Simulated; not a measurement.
# Nb2Pb, HSE06: a self-consistent calculation at fixed positions

Program: an electronic-structure code (development build), plane waves with its own PAW datasets. The cell is a known structure type with other elements put in, then strained and with its atoms displaced. It was generated, and needn't be a real material.

## Input

Lengths are in Å, energies in eV and positions fractional. Keys for the starting density, mixing and convergence are left out.

```yaml
crystal:
  lattice:
    - [3.618927, -0.022389, -0.183557]
    - [-1.828853, 3.039284, 0.115999]
    - [-0.292329, 0.044541, 5.901783]
  atoms:
    - { symbol: Nb, position: [0.332351, 0.671957, 0.239155], spin: 1.0 }
    - { symbol: Nb, position: [0.650326, 0.322903, 0.738116], spin: -1.0 }
    - { symbol: Pb, position: [0.01985, 0.022121, 0.010489], spin: 0.0 }
kpoints:
  mp_grid: { grid: [4, 4, 2], shift: [0, 0, 0] }
magnetization:
  spin_polarized: true
scf:
  occupations: { method: fermi_dirac, width: 0.0295 }
hamiltonian:
  pseudopotentials: { kind: paw }
  xc: hse06
basis:
  ecutwfc: 420
```

## Result

The hybrid ran on the mesh above. Its free energy and density were then corrected to a 6×6×3 mesh, by adding the change that a PBE run showed between the two meshes.

- Free energy: -21011.9751 eV per cell, -7003.9917 eV per atom (its zero depends on the PAW datasets)
- Valence electrons: 40
- k-points at the start of the run: 20
- Spin: collinear
- Total spin moment of the cell: about 0.0 μB

Electrons near each atom are the smooth valence density's integral over a sphere (radii in Å: Nb 1.40, Pb 1.40). The spheres may overlap, only waves up to 11 Å⁻¹ are summed, and the values aren't ionic charges. The spin moments are the program's own, from other spheres that don't overlap.

| Atom | Electrons | Spin moment, μB |
|---|---|---|
| Nb 1 | 11.54 | -0.03 |
| Nb 2 | 11.22 | -0.01 |
| Pb 3 | 13.12 | 0.00 |

Long-wave Fourier components of the smooth valence density, as its integral over the cell times exp(-iG·r), in electrons:

| h k l | d, Å | Re | Im |
|---|---|---|---|
| 0 0 1 | 5.879 | 11.5 | -0.79 |
| 1 -1 0 | 3.114 | 0.78 | -0.12 |
| 1 0 0 | 3.082 | 0.23 | -1.40 |
| 0 1 0 | 3.028 | 1.34 | -1.12 |
| 0 0 2 | 2.939 | -5.67 | -2.84 |
| 1 -1 -1 | 2.865 | -3.87 | 0.92 |
| 1 0 -1 | 2.822 | 17.5 | -0.63 |
| 0 1 1 | 2.708 | 16.9 | -0.43 |
| 0 1 -1 | 2.676 | -3.77 | 0.07 |
| 1 -1 1 | 2.651 | 16.2 | 0.76 |
| 1 0 1 | 2.646 | -3.23 | -2.45 |
| 1 -1 -2 | 2.245 | 9.52 | 0.28 |
| 1 0 -2 | 2.215 | 9.98 | -0.36 |
| 0 1 2 | 2.125 | 8.34 | -0.65 |

This state isn't known to be the ground state.
